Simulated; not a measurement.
# MnSnRh, PBE: a self-consistent calculation at fixed positions

Program: an electronic-structure code (development build), plane waves with its own PAW datasets. The cell is a known structure type with other elements put in, at an estimated volume. It was generated, and needn't be a real material.

## Input

Lengths are in Å, energies in eV and positions fractional. Keys for the starting density, mixing and convergence are left out.

```yaml
crystal:
  lattice:
    - [0.0, 3.107773, 3.107773]
    - [3.107773, 0.0, 3.107773]
    - [3.107773, 3.107773, 0.0]
  atoms:
    - { symbol: Mn, position: [0.0, 0.0, 0.0] }
    - { symbol: Sn, position: [0.25, 0.25, 0.25] }
    - { symbol: Rh, position: [0.5, 0.5, 0.5] }
kpoints:
  mp_grid: { grid: [5, 5, 5], shift: [0.0, 0.0, 0.0] }
magnetization:
  spin_polarized: false
scf:
  occupations: { method: fermi_dirac }
  lower_state_search: "off"
hamiltonian:
  pseudopotentials: { kind: paw }
  xc: pbe
basis:
  ecutwfc: 420
```

## Result

- Free energy: -16324.0504 eV per cell, -5441.3501 eV per atom (its zero depends on the PAW datasets)
- Energy extrapolated to zero smearing: -16323.9105 eV per cell
- Valence electrons: 46
- k-points at the start of the run: 10
- Spin: not polarised

Electrons near each atom are the smooth valence density's integral over a sphere (radii in Å: Mn 1.40, Sn 1.40, Rh 1.40). The spheres may overlap, only waves up to 11 Å⁻¹ are summed, and the values aren't ionic charges.

| Atom | Electrons |
|---|---|
| Mn 1 | 14.20 |
| Sn 2 | 12.52 |
| Rh 3 | 16.13 |

Long-wave Fourier components of the smooth valence density, as the integral over the cell of the density times exp(-iG·r), in electrons:

| h k l | d, Å | Re | Im |
|---|---|---|---|
| 0 0 1 | 3.588 | -0.77 | -9.31 |
| 0 1 0 | 3.588 | -0.77 | -9.31 |
| 1 0 0 | 3.588 | -0.77 | -9.31 |
| 1 1 1 | 3.588 | -0.77 | 9.31 |
| 0 1 1 | 3.108 | 13.2 | 0.00 |
| 1 0 1 | 3.108 | 13.2 | 0.00 |
| 1 1 0 | 3.108 | 13.2 | 0.00 |
| 1 2 1 | 2.197 | 21.8 | 0.00 |
| 2 1 1 | 2.197 | 21.8 | 0.00 |
| 0 1 -1 | 2.197 | 21.8 | 0.00 |
| 1 0 -1 | 2.197 | 21.8 | 0.00 |
| 1 1 2 | 2.197 | 21.8 | 0.00 |
| 1 -1 0 | 2.197 | 21.8 | 0.00 |
| 0 1 2 | 1.874 | 1.02 | 4.68 |

This state isn't known to be the ground state. Spin polarisation was switched off, and a magnetic state may lie much lower.
